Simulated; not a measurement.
# Rb2Au2Se2, PBE0: a self-consistent calculation at fixed positions

Program: an electronic-structure code (development build), plane waves with its own PAW datasets. The cell is a known structure type with other elements put in, at an estimated volume. It was generated, and needn't be a real material.

## Input

Lengths are in Å, energies in eV and positions fractional. Keys for the starting density, mixing and convergence are left out.

```yaml
crystal:
  lattice:
    - [3.434868, 4.200587, 0.0]
    - [3.434868, -4.200587, 0.0]
    - [0.0, 0.0, -6.825242]
  atoms:
    - { symbol: Rb, position: [0.3753, 0.6247, 0.75] }
    - { symbol: Rb, position: [0.6247, 0.3753, 0.25] }
    - { symbol: Au, position: [0.0, 0.0, 0.0] }
    - { symbol: Au, position: [0.0, 0.0, 0.5] }
    - { symbol: Se, position: [0.8, 0.2, 0.75] }
    - { symbol: Se, position: [0.2, 0.8, 0.25] }
kpoints:
  mp_grid: { grid: [2, 2, 2], shift: [0, 0, 0] }
magnetization:
  spin_polarized: false
scf:
  occupations: { method: methfessel_paxton, width: 0.1818 }
hamiltonian:
  pseudopotentials: { kind: paw }
  xc: pbe0
basis:
  ecutwfc: 420
```

## Result

The hybrid ran on the mesh above. Its free energy and density were then corrected to a 4×4×3 mesh, by adding the change that a PBE run showed between the two meshes.

- Free energy: -43783.9084 eV per cell, -7297.3181 eV per atom (its zero depends on the PAW datasets)
- Valence electrons: 88
- k-points at the start of the run: 6
- Spin: not polarised

Electrons near each atom are the smooth valence density's integral over a sphere (radii in Å: Rb 1.40, Au 1.40, Se 1.40). The spheres may overlap, only waves up to 11 Å⁻¹ are summed, and the values aren't ionic charges.

| Atom | Electrons |
|---|---|
| Rb 1 | 7.45 |
| Rb 2 | 7.45 |
| Au 3 | 17.94 |
| Au 4 | 17.94 |
| Se 5 | 15.24 |
| Se 6 | 15.24 |

Long-wave Fourier components of the smooth valence density, as its integral over the cell times exp(-iG·r), in electrons:

| h k l | d, Å | Re | Im |
|---|---|---|---|
| 0 1 0 | 5.318 | 31.6 | 0.00 |
| 1 0 0 | 5.318 | 31.6 | 0.00 |
| 1 -1 0 | 4.201 | 8.22 | 0.00 |
| 0 1 1 | 4.195 | 16.6 | 0.00 |
| 0 1 -1 | 4.195 | -16.6 | 0.00 |
| 1 0 1 | 4.195 | -16.6 | 0.00 |
| 1 0 -1 | 4.195 | 16.6 | 0.00 |
| 1 -1 1 | 3.577 | -24.3 | 0.00 |
| 1 -1 -1 | 3.577 | 24.3 | 0.00 |
| 1 1 0 | 3.435 | 59.1 | 0.00 |
| 0 0 2 | 3.413 | -7.42 | 0.00 |
| 0 1 2 | 2.872 | 21.7 | 0.00 |
| 0 1 -2 | 2.872 | 21.7 | 0.00 |
| 1 0 2 | 2.872 | 21.7 | 0.00 |

This state isn't known to be the ground state.
